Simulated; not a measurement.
# Sb4Cu2Pr2, PBE: a self-consistent calculation at fixed positions

Program: an electronic-structure code (development build), plane waves with its own PAW datasets. The cell matches entry 1526710 of the Crystallography Open Database, at 1.038 times its volume per atom.

## Input

Lengths are in Å, energies in eV and positions fractional. Keys for the starting density, mixing and convergence are left out.

```yaml
crystal:
  lattice:
    - [4.35885848, 0.0, 0.0]
    - [0.0, 4.35885848, 0.0]
    - [0.0, 0.0, 10.28972446]
  atoms:
    - { symbol: Sb, position: [0.25, 0.25, 0.6565] }
    - { symbol: Sb, position: [0.75, 0.75, 0.3435] }
    - { symbol: Cu, position: [0.75, 0.25, 0.0], spin: 1.0 }
    - { symbol: Cu, position: [0.25, 0.75, 0.0], spin: -1.0 }
    - { symbol: Pr, position: [0.25, 0.25, 0.2503], spin: 2.0 }
    - { symbol: Pr, position: [0.75, 0.75, 0.7497], spin: -2.0 }
    - { symbol: Sb, position: [0.75, 0.25, 0.5] }
    - { symbol: Sb, position: [0.25, 0.75, 0.5] }
kpoints:
  mp_grid: { grid: [4, 4, 2], shift: [0.0, 0.0, 0.5] }
magnetization:
  spin_polarized: true
scf:
  occupations: { method: fermi_dirac }
hamiltonian:
  pseudopotentials: { kind: paw }
  xc: pbe
basis:
  ecutwfc: 420
```

## Result

- Free energy: -53052.0394 eV per cell, -6631.5049 eV per atom (its zero depends on the PAW datasets)
- Energy extrapolated to zero smearing: -53051.8030 eV per cell
- Valence electrons: 124
- k-points at the start of the run: 16 (the crystal's symmetry wasn't imposed)
- Spin: collinear
- Total spin moment of the cell: about 0.0 μB

Electrons near each atom are the smooth valence density's integral over a sphere (radii in Å: Sb 1.40, Cu 1.40, Pr 1.40). The spheres may overlap, only waves up to 11 Å⁻¹ are summed, and the values aren't ionic charges. The spin moments are the program's own, from other spheres that don't overlap.

| Atom | Electrons | Spin moment, μB |
|---|---|---|
| Sb 1 | 13.45 | 0.02 |
| Sb 2 | 13.45 | -0.02 |
| Cu 3 | 18.09 | 0.00 |
| Cu 4 | 18.09 | 0.00 |
| Pr 5 | 10.48 | 2.20 |
| Pr 6 | 10.48 | -2.20 |
| Sb 7 | 13.52 | 0.00 |
| Sb 8 | 13.52 | 0.00 |

Long-wave Fourier components of the smooth valence density, as its integral over the cell times exp(-iG·r), in electrons:

| h k l | d, Å | Re | Im |
|---|---|---|---|
| 0 0 1 | 10.290 | -7.07 | 0.00 |
| 0 0 2 | 5.145 | 30.5 | 0.00 |
| 0 1 1 | 4.014 | 2.49 | 0.00 |
| 0 1 -1 | 4.014 | -2.49 | 0.00 |
| 1 0 1 | 4.014 | 2.49 | 0.00 |
| 1 0 -1 | 4.014 | -2.49 | 0.00 |
| 0 0 3 | 3.430 | 30.8 | 0.00 |
| 0 1 2 | 3.326 | -17.5 | 0.00 |
| 0 1 -2 | 3.326 | 17.5 | 0.00 |
| 1 0 2 | 3.326 | -17.5 | 0.00 |
| 1 0 -2 | 3.326 | 17.5 | 0.00 |
| 1 1 0 | 3.082 | 17.8 | 0.00 |
| 1 -1 0 | 3.082 | -17.8 | 0.00 |
| 1 1 1 | 2.953 | 21.1 | 0.00 |

This state isn't known to be the ground state. An open f shell has many self-consistent states, and a run often ends in a higher one.
